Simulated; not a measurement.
# O2Lu2Se, a composed functional: a self-consistent calculation at fixed positions

Program: an electronic-structure code (development build), plane waves with its own PAW datasets. The cell is a known structure type with other elements put in, at an estimated volume. It was generated, and needn't be a real material.

## Input

Lengths are in Å, energies in eV and positions fractional. Keys for the starting density, mixing and convergence are left out.

```yaml
crystal:
  lattice:
    - [3.814025, 0.0, 0.0]
    - [-1.907012, 3.303044, 0.0]
    - [0.0, 0.0, 6.778485]
  atoms:
    - { symbol: O, position: [0.3333, 0.6667, 0.62] }
    - { symbol: O, position: [0.6667, 0.3333, 0.38] }
    - { symbol: Lu, position: [0.3333, 0.6667, 0.29] }
    - { symbol: Lu, position: [0.6667, 0.3333, 0.71] }
    - { symbol: Se, position: [0.0, 0.0, 0.0] }
kpoints:
  mp_grid: { grid: [5, 5, 3], shift: [0.0, 0.0, 0.0] }
magnetization:
  spin_polarized: false
scf:
  occupations: { method: fermi_dirac }
  lower_state_search: "off"
hamiltonian:
  pseudopotentials: { kind: paw }
  xc: { exchange: { rpw86: 0.12, b88: 0.88 }, correlation: pbe }
basis:
  ecutwfc: 420
```

## Result

- Free energy: -36174.1790 eV per cell, -7234.8358 eV per atom (its zero depends on the PAW datasets)
- Energy extrapolated to zero smearing: -36174.1790 eV per cell
- Valence electrons: 78
- k-points at the start of the run: 24
- Spin: not polarised

Electrons near each atom are the smooth valence density's integral over a sphere (radii in Å: O 0.95, Lu 1.40, Se 1.40). The spheres may overlap, only waves up to 11 Å⁻¹ are summed, and the values aren't ionic charges.

| Atom | Electrons |
|---|---|
| O 1 | 5.72 |
| O 2 | 5.72 |
| Lu 3 | 22.93 |
| Lu 4 | 22.93 |
| Se 5 | 15.22 |

Long-wave Fourier components of the smooth valence density, as its integral over the cell times exp(-iG·r), in electrons:

| h k l | d, Å | Re | Im |
|---|---|---|---|
| 0 0 1 | 6.779 | -4.87 | 0.00 |
| 0 0 2 | 3.389 | -19.7 | 0.00 |
| 1 0 0 | 3.303 | -11.4 | 0.00 |
| 0 1 0 | 3.303 | -11.4 | 0.00 |
| 1 -1 0 | 3.303 | -11.4 | 0.00 |
| 0 1 1 | 2.969 | 41.8 | 0.00 |
| 0 1 -1 | 2.969 | -4.80 | 0.00 |
| 1 0 1 | 2.969 | -4.80 | 0.00 |
| 1 0 -1 | 2.969 | 41.8 | 0.00 |
| 1 -1 1 | 2.969 | 41.8 | 0.00 |
| 1 -1 -1 | 2.969 | -4.78 | 0.00 |
| 1 0 2 | 2.365 | 27.5 | 0.00 |
| 1 0 -2 | 2.365 | 15.9 | 0.00 |
| 0 1 2 | 2.365 | 15.9 | 0.00 |

This state isn't known to be the ground state.
